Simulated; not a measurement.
# Se4SnCdCu2, PBE: a self-consistent calculation at fixed positions

Program: an electronic-structure code (development build), plane waves with its own PAW datasets. The cell is strained, with displaced atoms. It was generated, and needn't be a real material.

## Input

Lengths are in Å, energies in eV and positions fractional. Keys for the starting density, mixing and convergence are left out.

```yaml
crystal:
  lattice:
    - [-0.06973, 6.003863, 0.079321]
    - [5.764644, -0.06973, 0.1021]
    - [2.747663, 2.889537, -5.6829]
  atoms:
    - { symbol: Se, position: [0.389214, 0.395227, 0.732781] }
    - { symbol: Se, position: [0.596516, 0.111157, 0.285921] }
    - { symbol: Se, position: [0.877083, 0.881169, 0.722918] }
    - { symbol: Se, position: [0.112356, 0.596834, 0.276454] }
    - { symbol: Sn, position: [0.50363, 0.511057, 0.005222] }
    - { symbol: Cd, position: [0.014219, 0.99988, 0.997801] }
    - { symbol: Cu, position: [0.738406, 0.249105, 0.507549] }
    - { symbol: Cu, position: [0.245412, 0.745863, 0.495763] }
kpoints:
  mp_grid: { grid: [4, 4, 3], shift: [0.0, 0.0, 0.5] }
magnetization:
  spin_polarized: false
scf:
  occupations: { method: fermi_dirac }
  lower_state_search: "off"
hamiltonian:
  pseudopotentials: { kind: paw }
  xc: pbe
basis:
  ecutwfc: 420
```

## Result

- Free energy: -49408.1394 eV per cell, -6176.0174 eV per atom (its zero depends on the PAW datasets)
- Energy extrapolated to zero smearing: -49408.1332 eV per cell
- Valence electrons: 136
- k-points at the start of the run: 26
- Spin: not polarised

Electrons near each atom are the smooth valence density's integral over a sphere (radii in Å: Se 1.40, Sn 1.40, Cd 1.40, Cu 1.40). The spheres may overlap, only waves up to 11 Å⁻¹ are summed, and the values aren't ionic charges.

| Atom | Electrons |
|---|---|
| Se 1 | 15.13 |
| Se 2 | 15.08 |
| Se 3 | 15.11 |
| Se 4 | 15.13 |
| Sn 5 | 12.30 |
| Cd 6 | 18.71 |
| Cu 7 | 18.56 |
| Cu 8 | 18.55 |

Long-wave Fourier components of the smooth valence density, as its integral over the cell times exp(-iG·r), in electrons:

| h k l | d, Å | Re | Im |
|---|---|---|---|
| 0 0 1 | 5.769 | -15.2 | 0.49 |
| 1 0 0 | 5.384 | 3.57 | -1.63 |
| 1 0 1 | 5.266 | 3.82 | -1.74 |
| 0 1 0 | 5.229 | 4.10 | 0.71 |
| 0 1 1 | 5.083 | 4.88 | 1.38 |
| 1 -1 0 | 4.207 | -6.67 | -1.23 |
| 1 1 1 | 4.106 | -6.76 | -2.73 |
| 1 1 0 | 3.417 | 51.1 | 46.0 |
| 1 -1 1 | 3.410 | 54.8 | 45.9 |
| 1 -1 -1 | 3.389 | 55.7 | -45.5 |
| 1 0 -1 | 3.279 | 9.08 | -2.15 |
| 1 1 2 | 3.278 | 53.2 | -46.1 |
| 0 1 -1 | 3.252 | 5.33 | 0.12 |
| 1 0 2 | 3.199 | 8.82 | -1.37 |

This state isn't known to be the ground state.
